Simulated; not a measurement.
# Br8Ba4, LDA: a self-consistent calculation at fixed positions

Program: an electronic-structure code (development build), plane waves with its own PAW datasets. The cell is a known structure type with other elements put in, then strained and with its atoms displaced. It was generated, and needn't be a real material.

## Input

Lengths are in Å, energies in eV and positions fractional. Keys for the starting density, mixing and convergence are left out.

```yaml
crystal:
  lattice:
    - [8.300392, -0.001423, 0.005469]
    - [-0.000846, 4.930753, -0.004596]
    - [0.006555, -0.009267, 9.941095]
  atoms:
    - { symbol: Br, position: [0.175361, 0.23886, 0.40108] }
    - { symbol: Br, position: [0.412805, 0.826808, 0.926587] }
    - { symbol: Br, position: [0.637838, 0.196982, 0.047891] }
    - { symbol: Br, position: [0.860847, 0.826312, 0.586949] }
    - { symbol: Ba, position: [0.260315, 0.205946, 0.081853] }
    - { symbol: Ba, position: [0.294082, 0.726062, 0.616934] }
    - { symbol: Ba, position: [0.688342, 0.279711, 0.35259] }
    - { symbol: Ba, position: [0.793343, 0.775196, 0.896211] }
    - { symbol: Br, position: [0.035686, 0.286724, 0.881893] }
    - { symbol: Br, position: [0.40324, 0.757262, 0.323737] }
    - { symbol: Br, position: [0.483236, 0.131299, 0.659834] }
    - { symbol: Br, position: [0.974284, 0.720435, 0.155053] }
kpoints:
  mp_grid: { grid: [2, 4, 2], shift: [0.5, 0.5, 0.5] }
magnetization:
  spin_polarized: false
scf:
  occupations: { method: fermi_dirac }
  lower_state_search: "off"
hamiltonian:
  pseudopotentials: { kind: paw }
  xc: lda
basis:
  ecutwfc: 420
```

## Result

- Free energy: -44691.9393 eV per cell, -3724.3283 eV per atom (its zero depends on the PAW datasets)
- Energy extrapolated to zero smearing: -44691.9393 eV per cell
- Valence electrons: 96
- k-points at the start of the run: 8
- Spin: not polarised

Electrons near each atom are the smooth valence density's integral over a sphere (radii in Å: Br 1.40, Ba 1.40). The spheres may overlap, only waves up to 11 Å⁻¹ are summed, and the values aren't ionic charges.

| Atom | Electrons |
|---|---|
| Br 1 | 6.09 |
| Br 2 | 6.23 |
| Br 3 | 6.20 |
| Br 4 | 6.05 |
| Ba 5 | 7.45 |
| Ba 6 | 7.44 |
| Ba 7 | 7.27 |
| Ba 8 | 7.40 |
| Br 9 | 6.17 |
| Br 10 | 6.10 |
| Br 11 | 6.22 |
| Br 12 | 6.08 |

Long-wave Fourier components of the smooth valence density, as its integral over the cell times exp(-iG·r), in electrons:

| h k l | d, Å | Re | Im |
|---|---|---|---|
| 0 0 1 | 9.941 | 6.05 | -0.91 |
| 1 0 0 | 8.300 | -5.23 | -4.65 |
| 1 0 1 | 6.376 | 2.26 | 3.90 |
| 1 0 -1 | 6.367 | 4.91 | 3.75 |
| 0 0 2 | 4.971 | 8.69 | 1.59 |
| 0 1 0 | 4.931 | 9.05 | 0.78 |
| 0 1 -1 | 4.420 | 9.94 | -6.47 |
| 0 1 1 | 4.414 | -6.90 | 1.63 |
| 1 0 2 | 4.267 | -4.79 | 0.26 |
| 1 0 -2 | 4.262 | 6.44 | -0.82 |
| 1 -1 0 | 4.240 | -4.01 | -1.65 |
| 1 1 0 | 4.239 | -7.40 | 2.11 |
| 2 0 0 | 4.150 | -6.17 | 7.69 |
| 1 -1 1 | 3.903 | -1.77 | -0.30 |

This state isn't known to be the ground state.
